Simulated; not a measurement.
# Br4Bi4Au4, PBE: a self-consistent calculation at fixed positions

Program: an electronic-structure code (development build), plane waves with its own PAW datasets. The cell is a known structure type with other elements put in, at an estimated volume. It was generated, and needn't be a real material.

## Input

Lengths are in Å, energies in eV and positions fractional. Keys for the starting density, mixing and convergence are left out.

```yaml
crystal:
  lattice:
    - [2.364504, 4.095447, 0.0]
    - [-4.729018, 0.0, 0.0]
    - [0.0, 0.0, 17.013542]
  atoms:
    - { symbol: Br, position: [0.0, 0.0, 0.0] }
    - { symbol: Br, position: [0.0, 0.0, 0.5] }
    - { symbol: Bi, position: [0.66667, 0.33334, 0.10958] }
    - { symbol: Bi, position: [0.33333, 0.66666, 0.60958] }
    - { symbol: Bi, position: [0.66667, 0.33334, 0.39042] }
    - { symbol: Bi, position: [0.33333, 0.66666, 0.89042] }
    - { symbol: Au, position: [0.66667, 0.33334, 0.65955] }
    - { symbol: Au, position: [0.33333, 0.66666, 0.15955] }
    - { symbol: Au, position: [0.66667, 0.33334, 0.84045] }
    - { symbol: Au, position: [0.33333, 0.66666, 0.34045] }
    - { symbol: Br, position: [0.0, 0.0, 0.25] }
    - { symbol: Br, position: [0.0, 0.0, 0.75] }
kpoints:
  mp_grid: { grid: [5, 5, 1], shift: [0.0, 0.0, 0.5] }
magnetization:
  spin_polarized: false
scf:
  occupations: { method: fermi_dirac }
  lower_state_search: "off"
hamiltonian:
  pseudopotentials: { kind: paw }
  xc: pbe
basis:
  ecutwfc: 420
```

## Result

- Free energy: -113315.6945 eV per cell, -9442.9745 eV per atom (its zero depends on the PAW datasets)
- Energy extrapolated to zero smearing: -113315.5168 eV per cell
- Valence electrons: 164
- k-points at the start of the run: 5
- Spin: not polarised

Electrons near each atom are the smooth valence density's integral over a sphere (radii in Å: Br 1.40, Bi 1.40, Au 1.40). The spheres may overlap, only waves up to 11 Å⁻¹ are summed, and the values aren't ionic charges.

| Atom | Electrons |
|---|---|
| Br 1 | 5.99 |
| Br 2 | 5.99 |
| Bi 3 | 12.67 |
| Bi 4 | 12.67 |
| Bi 5 | 12.67 |
| Bi 6 | 12.67 |
| Au 7 | 17.78 |
| Au 8 | 17.78 |
| Au 9 | 17.78 |
| Au 10 | 17.78 |
| Br 11 | 5.96 |
| Br 12 | 5.96 |

Long-wave Fourier components of the smooth valence density, as its integral over the cell times exp(-iG·r), in electrons:

| h k l | d, Å | Re | Im |
|---|---|---|---|
| 0 0 2 | 8.507 | -19.4 | 0.00 |
| 0 0 4 | 4.253 | -59.2 | 0.00 |
| 0 1 0 | 4.095 | -32.0 | 0.00 |
| 1 0 0 | 4.095 | -32.0 | 0.00 |
| 1 -1 0 | 4.095 | -32.0 | 0.00 |
| 0 1 1 | 3.982 | 19.7 | 0.00 |
| 0 1 -1 | 3.982 | -19.7 | 0.00 |
| 1 -1 1 | 3.982 | 19.7 | 0.00 |
| 1 -1 -1 | 3.982 | -19.7 | 0.00 |
| 1 0 1 | 3.982 | -19.7 | 0.00 |
| 1 0 -1 | 3.982 | 19.7 | 0.00 |
| 0 1 2 | 3.690 | 7.85 | 0.00 |
| 0 1 -2 | 3.690 | 7.85 | 0.00 |
| 1 -1 2 | 3.690 | 7.85 | 0.00 |

This state isn't known to be the ground state.
